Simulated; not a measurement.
# Hf8Sb6, a composed functional: a self-consistent calculation at fixed positions

Program: an electronic-structure code (development build), plane waves with its own PAW datasets. The cell is a known structure type with other elements put in, at an estimated volume. It was generated, and needn't be a real material.

## Input

Lengths are in Å, energies in eV and positions fractional. Keys for the starting density, mixing and convergence are left out.

```yaml
crystal:
  lattice:
    - [-4.3388, 4.3388, 4.3388]
    - [4.3388, -4.3388, 4.3388]
    - [4.3388, 4.3388, -4.3388]
  atoms:
    - { symbol: Hf, position: [0.13596, 0.13596, 0.13596] }
    - { symbol: Hf, position: [0.86404, 0.5, 0.0] }
    - { symbol: Hf, position: [0.5, 0.0, 0.36404] }
    - { symbol: Hf, position: [0.0, 0.86404, 0.5] }
    - { symbol: Hf, position: [0.36404, 0.5, 0.0] }
    - { symbol: Hf, position: [0.63596, 0.63596, 0.63596] }
    - { symbol: Hf, position: [0.0, 0.36404, 0.5] }
    - { symbol: Hf, position: [0.5, 0.0, 0.86404] }
    - { symbol: Sb, position: [0.25, 0.625, 0.375] }
    - { symbol: Sb, position: [0.375, 0.25, 0.625] }
    - { symbol: Sb, position: [0.75, 0.875, 0.125] }
    - { symbol: Sb, position: [0.125, 0.75, 0.875] }
    - { symbol: Sb, position: [0.625, 0.375, 0.25] }
    - { symbol: Sb, position: [0.875, 0.125, 0.75] }
kpoints:
  mp_grid: { grid: [3, 3, 3], shift: [0.5, 0.5, 0.5] }
magnetization:
  spin_polarized: false
scf:
  occupations: { method: fermi_dirac, width: 0.0359 }
  lower_state_search: "off"
hamiltonian:
  pseudopotentials: { kind: paw }
  xc: { exchange: r2scan, correlation: pbe }
basis:
  ecutwfc: 500
```

## Result

- Free energy: -164845.8689 eV per cell, -11774.7049 eV per atom (its zero depends on the PAW datasets)
- Energy extrapolated to zero smearing: -164845.8518 eV per cell
- Valence electrons: 298
- k-points at the start of the run: 4
- Spin: not polarised

Electrons near each atom are the smooth valence density's integral over a sphere (radii in Å: Hf 1.40, Sb 1.40). The spheres may overlap, only waves up to 11 Å⁻¹ are summed, and the values aren't ionic charges.

| Atom | Electrons |
|---|---|
| Hf 1 | 23.88 |
| Hf 2 | 23.88 |
| Hf 3 | 23.88 |
| Hf 4 | 23.88 |
| Hf 5 | 23.88 |
| Hf 6 | 23.88 |
| Hf 7 | 23.88 |
| Hf 8 | 23.88 |
| Sb 9 | 13.38 |
| Sb 10 | 13.38 |
| Sb 11 | 13.38 |
| Sb 12 | 13.38 |
| Sb 13 | 13.38 |
| Sb 14 | 13.38 |

Long-wave Fourier components of the smooth valence density, as its integral over the cell times exp(-iG·r), in electrons:

| h k l | d, Å | Re | Im |
|---|---|---|---|
| 0 2 -1 | 3.543 | 23.3 | -9.43 |
| 1 1 0 | 3.543 | -23.3 | -9.43 |
| 1 1 -2 | 3.543 | 23.3 | 9.43 |
| 2 0 -1 | 3.543 | -23.3 | 9.43 |
| 0 1 1 | 3.543 | -23.3 | -9.43 |
| 0 1 -2 | 3.543 | -23.3 | -9.43 |
| 1 0 1 | 3.543 | -23.3 | -9.43 |
| 1 0 -2 | 3.543 | 23.3 | 9.43 |
| 1 -2 0 | 3.543 | -23.3 | -9.43 |
| 1 -2 1 | 3.543 | 23.3 | 9.43 |
| 2 -1 0 | 3.543 | 23.3 | -9.43 |
| 2 -1 -1 | 3.543 | 23.3 | -9.43 |
| 0 0 2 | 3.068 | 42.5 | 0.00 |
| 0 2 0 | 3.068 | 42.5 | 0.00 |

This state isn't known to be the ground state.
